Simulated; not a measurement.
# V4N4, PBE: a self-consistent calculation at fixed positions

Program: an electronic-structure code (development build), plane waves with its own PAW datasets. The cell is strained, with displaced atoms. It was generated, and needn't be a real material.

## Input

Lengths are in Å, energies in eV and positions fractional. Keys for the starting density, mixing and convergence are left out.

```yaml
crystal:
  lattice:
    - [-1.887037, 3.934994, 1.913314]
    - [1.954987, -2.044326, 4.048235]
    - [1.969472, 2.018733, -0.020038]
  atoms:
    - { symbol: V, position: [0.257697, 0.364549, 0.83344] }
    - { symbol: V, position: [0.252056, 0.84901, 0.319413] }
    - { symbol: V, position: [0.756405, 0.137366, 0.575673] }
    - { symbol: V, position: [0.75511, 0.62922, 0.129462] }
    - { symbol: "N", position: [0.003088, 0.004775, 0.997479] }
    - { symbol: "N", position: [0.991213, 0.498604, 0.523157] }
    - { symbol: "N", position: [0.485676, 0.757613, 0.740645] }
    - { symbol: "N", position: [0.501795, 0.260927, 0.231515] }
kpoints:
  mp_grid: { grid: [4, 4, 7], shift: [0.5, 0.0, 0.0] }
magnetization:
  spin_polarized: false
scf:
  occupations: { method: fermi_dirac, width: 0.1492 }
hamiltonian:
  pseudopotentials: { kind: paw }
  xc: pbe
total_charge: -1
basis:
  ecutwfc: 420
```

## Result

- Free energy: -13170.6338 eV per cell, -1646.3292 eV per atom (its zero depends on the PAW datasets)
- Energy extrapolated to zero smearing: -13170.4286 eV per cell
- Valence electrons: 73
- k-points at the start of the run: 56
- Spin: not polarised

Electrons near each atom are the smooth valence density's integral over a sphere (radii in Å: V 1.40, N 1.02). The spheres may overlap, only waves up to 11 Å⁻¹ are summed, and the values aren't ionic charges.

| Atom | Electrons |
|---|---|
| V 1 | 14.04 |
| V 2 | 14.17 |
| V 3 | 13.99 |
| V 4 | 13.96 |
| N 5 | 5.34 |
| N 6 | 5.39 |
| N 7 | 5.40 |
| N 8 | 5.36 |

Long-wave Fourier components of the smooth valence density, as its integral over the cell times exp(-iG·r), in electrons:

| h k l | d, Å | Re | Im |
|---|---|---|---|
| 0 1 0 | 4.865 | -1.33 | 0.12 |
| 1 0 0 | 4.462 | 0.14 | -0.18 |
| 1 -1 0 | 3.608 | -0.93 | 0.00 |
| 1 1 0 | 3.041 | 1.50 | 0.09 |
| 1 0 1 | 2.698 | 1.70 | -2.19 |
| 0 0 1 | 2.679 | -0.74 | -1.91 |
| 1 -1 1 | 2.437 | 0.00 | -1.02 |
| 0 2 0 | 2.433 | -4.72 | 0.19 |
| 0 1 1 | 2.376 | 4.45 | 0.51 |
| 0 1 -1 | 2.318 | -15.8 | 4.68 |
| 1 -2 0 | 2.307 | -15.9 | 3.63 |
| 1 1 1 | 2.289 | -15.0 | -5.75 |
| 2 0 0 | 2.231 | -15.9 | 2.36 |
| 2 -1 0 | 2.173 | 0.76 | -0.27 |

This state isn't known to be the ground state.
